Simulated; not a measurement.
# Th2Ag4, r2SCAN0: a self-consistent calculation at fixed positions

Program: an electronic-structure code (development build), plane waves with its own PAW datasets. The cell is a known structure type with other elements put in, at an estimated volume. It was generated, and needn't be a real material.

## Input

Lengths are in Å, energies in eV and positions fractional. Keys for the starting density, mixing and convergence are left out.

```yaml
crystal:
  lattice:
    - [2.31792, 4.01475, 0.0]
    - [-2.31792, 4.01475, 0.0]
    - [0.0, 0.0, 7.150844]
  atoms:
    - { symbol: Th, position: [0.0, 0.0, 0.25] }
    - { symbol: Th, position: [0.0, 0.0, 0.75] }
    - { symbol: Ag, position: [0.3333, 0.3334, 0.46] }
    - { symbol: Ag, position: [0.6666, 0.6667, 0.96] }
    - { symbol: Ag, position: [0.3333, 0.3334, 0.04] }
    - { symbol: Ag, position: [0.6667, 0.6667, 0.54] }
kpoints:
  mp_grid: { grid: [3, 3, 2], shift: [0, 0, 0] }
magnetization:
  spin_polarized: false
scf:
  occupations: { method: fermi_dirac }
hamiltonian:
  pseudopotentials: { kind: paw }
  xc: r2scan0
basis:
  ecutwfc: 500
```

## Result

The hybrid ran on the mesh above. Its free energy and density were then corrected to a 5×5×3 mesh, by adding the change that an r2SCAN run showed between the two meshes.

- Free energy: -56895.8814 eV per cell, -9482.6469 eV per atom (its zero depends on the PAW datasets)
- Valence electrons: 100
- k-points at the start of the run: 8
- Spin: not polarised

Electrons near each atom are the smooth valence density's integral over a sphere (radii in Å: Th 1.40, Ag 1.40). The spheres may overlap, only waves up to 11 Å⁻¹ are summed, and the values aren't ionic charges.

| Atom | Electrons |
|---|---|
| Th 1 | 8.44 |
| Th 2 | 8.44 |
| Ag 3 | 18.33 |
| Ag 4 | 18.33 |
| Ag 5 | 18.33 |
| Ag 6 | 18.33 |

Long-wave Fourier components of the smooth valence density, as the integral over the cell of the density times exp(-iG·r), in electrons:

| h k l | d, Å | Re | Im |
|---|---|---|---|
| 0 1 0 | 4.015 | -17.9 | 0.01 |
| 1 0 0 | 4.015 | -17.9 | 0.00 |
| 1 1 0 | 4.015 | -17.9 | 0.00 |
| 0 0 2 | 3.575 | 39.7 | 0.00 |
| 0 1 1 | 3.501 | -12.1 | 0.00 |
| 0 1 -1 | 3.501 | 12.1 | 0.00 |
| 1 0 1 | 3.501 | -12.1 | -0.01 |
| 1 0 -1 | 3.501 | 12.1 | 0.00 |
| 1 1 1 | 3.501 | 12.1 | -0.01 |
| 1 1 -1 | 3.501 | -12.1 | 0.00 |
| 0 1 2 | 2.670 | -25.8 | 0.01 |
| 0 1 -2 | 2.670 | -25.8 | 0.01 |
| 1 0 2 | 2.670 | -25.7 | -0.01 |
| 1 0 -2 | 2.670 | -25.7 | 0.00 |

This state isn't known to be the ground state.
